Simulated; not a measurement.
# K2ScF6Sr, r2SCAN: a self-consistent calculation at fixed positions

Program: an electronic-structure code (development build), plane waves with its own PAW datasets. The cell is a known structure type with other elements put in, then strained and with its atoms displaced. It was generated, and needn't be a real material.

## Input

Lengths are in Å, energies in eV and positions fractional. Keys for the starting density, mixing and convergence are left out.

```yaml
crystal:
  lattice:
    - [-0.00587, 4.15615, 4.278171]
    - [4.144241, -0.068356, 4.340657]
    - [4.051268, 4.125663, 0.024617]
  atoms:
    - { symbol: K, position: [0.238524, 0.257138, 0.245444] }
    - { symbol: K, position: [0.739968, 0.752518, 0.757647] }
    - { symbol: Sc, position: [0.023212, 0.003123, 0.993622] }
    - { symbol: F, position: [0.773188, 0.21878, 0.225347] }
    - { symbol: F, position: [0.220051, 0.765136, 0.247434] }
    - { symbol: F, position: [0.235842, 0.772092, 0.768103] }
    - { symbol: F, position: [0.76388, 0.225959, 0.775581] }
    - { symbol: F, position: [0.237003, 0.233169, 0.776424] }
    - { symbol: F, position: [0.772303, 0.762357, 0.227553] }
    - { symbol: Sr, position: [0.516083, 0.492069, 0.484717] }
kpoints:
  mp_grid: { grid: [4, 4, 4], shift: [0.0, 0.5, 0.0] }
magnetization:
  spin_polarized: false
scf:
  occupations: { method: fermi_dirac }
  lower_state_search: "off"
hamiltonian:
  pseudopotentials: { kind: paw }
  xc: r2scan
basis:
  ecutwfc: 500
```

## Result

- Free energy: -13654.4307 eV per cell, -1365.4431 eV per atom (its zero depends on the PAW datasets)
- Energy extrapolated to zero smearing: -13654.3643 eV per cell
- Valence electrons: 81
- k-points at the start of the run: 32
- Spin: not polarised

Electrons near each atom are the smooth valence density's integral over a sphere (radii in Å: K 1.40, Sc 1.40, F 0.96, Sr 1.40). The spheres may overlap, only waves up to 11 Å⁻¹ are summed, and the values aren't ionic charges.

| Atom | Electrons |
|---|---|
| K 1 | 7.85 |
| K 2 | 7.85 |
| Sc 3 | 11.10 |
| F 4 | 6.85 |
| F 5 | 6.82 |
| F 6 | 6.82 |
| F 7 | 6.79 |
| F 8 | 6.81 |
| F 9 | 6.77 |
| Sr 10 | 8.37 |

Long-wave Fourier components of the smooth valence density, as its integral over the cell times exp(-iG·r), in electrons:

| h k l | d, Å | Re | Im |
|---|---|---|---|
| 0 1 0 | 4.923 | 6.15 | -0.37 |
| 1 0 0 | 4.828 | 6.14 | -0.47 |
| 1 1 1 | 4.816 | 5.30 | -1.27 |
| 0 0 1 | 4.778 | 6.80 | -0.41 |
| 1 1 0 | 4.296 | 14.3 | -0.94 |
| 1 0 1 | 4.174 | 14.4 | -1.95 |
| 0 1 1 | 4.099 | 14.5 | 0.46 |
| 0 1 -1 | 3.007 | 10.7 | -2.09 |
| 1 2 1 | 2.997 | 10.7 | -0.49 |
| 2 1 1 | 2.981 | 10.1 | -1.08 |
| 1 -1 0 | 2.960 | 10.5 | -0.64 |
| 1 0 -1 | 2.936 | 10.1 | 0.74 |
| 1 1 2 | 2.891 | 10.1 | 0.13 |
| 1 2 0 | 2.600 | 2.16 | -0.87 |

This state isn't known to be the ground state.
